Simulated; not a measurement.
# NdBaFe2O5, r2SCAN: a self-consistent calculation at fixed positions

Program: an electronic-structure code (development build), plane waves with its own PAW datasets. The cell is disordered. It was generated, and needn't be a real material.

## Input

Lengths are in Å, energies in eV and positions fractional. Keys for the starting density, mixing and convergence are left out.

```yaml
crystal:
  lattice:
    - [5.464217, -0.538461, -0.945197]
    - [-0.111723, 5.189959, -0.005182]
    - [-0.071168, -0.168441, 4.859139]
  atoms:
    - { symbol: Nd, position: [0.664668, 0.650084, 0.875819] }
    - { symbol: Ba, position: [0.958584, 0.330653, 0.436473] }
    - { symbol: Fe, position: [0.190461, 0.642339, 0.020834] }
    - { symbol: Fe, position: [0.239601, 0.874998, 0.577685] }
    - { symbol: O, position: [0.031915, 0.988005, 0.06113] }
    - { symbol: O, position: [0.486068, 0.210308, 0.459963] }
    - { symbol: O, position: [0.334711, 0.116222, 0.125769] }
    - { symbol: O, position: [0.543172, 0.126878, 0.905233] }
    - { symbol: O, position: [0.832836, 0.823109, 0.380317] }
kpoints:
  mp_grid: { grid: [4, 4, 4], shift: [0.5, 0.5, 0.0] }
magnetization:
  spin_polarized: false
scf:
  occupations: { method: fermi_dirac, width: 0.0234 }
  lower_state_search: standard
hamiltonian:
  pseudopotentials: { kind: paw }
  xc: r2scan
basis:
  ecutwfc: 500
```

## Result

- Free energy: -25108.1571 eV per cell, -2789.7952 eV per atom (its zero depends on the PAW datasets)
- Energy extrapolated to zero smearing: -25108.1324 eV per cell
- Valence electrons: 86
- k-points at the start of the run: 32
- Spin: not polarised

Electrons near each atom are the smooth valence density's integral over a sphere (radii in Å: Nd 1.40, Ba 1.40, Fe 1.40, O 0.95). The spheres may overlap, only waves up to 11 Å⁻¹ are summed, and the values aren't ionic charges.

| Atom | Electrons |
|---|---|
| Nd 1 | 11.44 |
| Ba 2 | 7.46 |
| Fe 3 | 15.44 |
| Fe 4 | 15.27 |
| O 5 | 5.54 |
| O 6 | 5.47 |
| O 7 | 5.39 |
| O 8 | 5.47 |
| O 9 | 5.53 |

Long-wave Fourier components of the smooth valence density, as the integral over the cell of the density times exp(-iG·r), in electrons:

| h k l | d, Å | Re | Im |
|---|---|---|---|
| 1 0 0 | 5.436 | 2.03 | -16.4 |
| 0 1 0 | 5.146 | 8.85 | 16.2 |
| 0 0 1 | 4.775 | 6.63 | 1.47 |
| 1 -1 0 | 3.997 | -10.3 | -16.8 |
| 1 0 -1 | 3.973 | -0.56 | 6.48 |
| 0 1 -1 | 3.606 | -2.44 | 8.28 |
| 1 1 0 | 3.522 | 5.06 | 2.22 |
| 0 1 1 | 3.403 | -16.4 | 4.74 |
| 1 0 1 | 3.296 | -1.45 | -9.52 |
| 1 -1 -1 | 3.214 | -0.82 | 10.5 |
| 1 1 -1 | 3.080 | -8.44 | 6.32 |
| 1 -1 1 | 2.935 | 3.56 | 2.79 |
| 2 0 0 | 2.718 | -11.4 | -8.17 |
| 1 1 1 | 2.640 | 6.88 | 13.2 |

This state isn't known to be the ground state. Spin polarisation was switched off, and a magnetic state may lie much lower.
